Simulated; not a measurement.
# O4Cl2Cd2Bi2, a composed functional: a self-consistent calculation at fixed positions

Program: an electronic-structure code (development build), plane waves with its own PAW datasets. The cell is a known structure type with other elements put in, at an estimated volume, with no exact symmetry. It was generated, and needn't be a real material.

## Input

Lengths are in Å, energies in eV and positions fractional. Keys for the starting density, mixing and convergence are left out.

```yaml
crystal:
  lattice:
    - [7.30882035, 0.21054158, 0.27134181]
    - [0.11486637, 4.15862228, 0.06118103]
    - [-0.95421979, 0.0541423, 5.83211021]
  atoms:
    - { symbol: O, position: [0.860939, 0.260174, 0.499486] }
    - { symbol: O, position: [0.141407, 0.744665, 0.491408] }
    - { symbol: O, position: [0.402011, 0.259393, 0.556105] }
    - { symbol: O, position: [0.594857, 0.737951, 0.453399] }
    - { symbol: Cl, position: [0.824246, 0.745564, 0.031299] }
    - { symbol: Cl, position: [0.18699, 0.229494, 0.976326] }
    - { symbol: Cd, position: [0.924052, 0.741969, 0.661674] }
    - { symbol: Cd, position: [0.09578, 0.237912, 0.328149] }
    - { symbol: Bi, position: [0.60663, 0.248852, 0.315184] }
    - { symbol: Bi, position: [0.416184, 0.747882, 0.689687] }
kpoints:
  mp_grid: { grid: [3, 4, 3], shift: [0.0, 0.5, 0.0] }
magnetization:
  spin_polarized: false
scf:
  occupations: { method: gaussian, width: 0.2252 }
  lower_state_search: "off"
hamiltonian:
  pseudopotentials: { kind: paw }
  xc: { exchange: r2scan, correlation: pbe }
basis:
  ecutwfc: 500
```

## Result

- Free energy: -45798.7607 eV per cell, -4579.8761 eV per atom (its zero depends on the PAW datasets)
- Energy extrapolated to zero smearing: -45798.7607 eV per cell
- Valence electrons: 108
- k-points at the start of the run: 18
- Spin: not polarised

Electrons near each atom are the smooth valence density's integral over a sphere (radii in Å: O 0.95, Cl 1.28, Cd 1.40, Bi 1.40). The spheres may overlap, only waves up to 11 Å⁻¹ are summed, and the values aren't ionic charges.

| Atom | Electrons |
|---|---|
| O 1 | 5.77 |
| O 2 | 5.75 |
| O 3 | 5.76 |
| O 4 | 5.81 |
| Cl 5 | 6.31 |
| Cl 6 | 6.36 |
| Cd 7 | 18.88 |
| Cd 8 | 18.87 |
| Bi 9 | 12.87 |
| Bi 10 | 12.88 |

Long-wave Fourier components of the smooth valence density, as its integral over the cell times exp(-iG·r), in electrons:

| h k l | d, Å | Re | Im |
|---|---|---|---|
| 1 0 0 | 7.247 | 13.2 | -0.81 |
| 0 0 1 | 5.862 | -37.3 | -0.71 |
| 1 0 -1 | 4.867 | -1.46 | 0.69 |
| 1 0 1 | 4.301 | -1.84 | -1.35 |
| 0 1 0 | 4.152 | -0.38 | 0.06 |
| 1 1 0 | 3.700 | -10.2 | -1.26 |
| 2 0 0 | 3.623 | 16.6 | -2.21 |
| 1 -1 0 | 3.514 | 11.3 | -2.07 |
| 0 1 1 | 3.432 | -35.5 | -2.31 |
| 0 1 -1 | 3.347 | 37.7 | 0.98 |
| 2 0 -1 | 3.272 | 22.7 | -3.72 |
| 1 1 -1 | 3.188 | 4.34 | 0.07 |
| 1 -1 -1 | 3.131 | -4.16 | 2.22 |
| 1 1 1 | 3.073 | -15.2 | -1.30 |

This state isn't known to be the ground state.
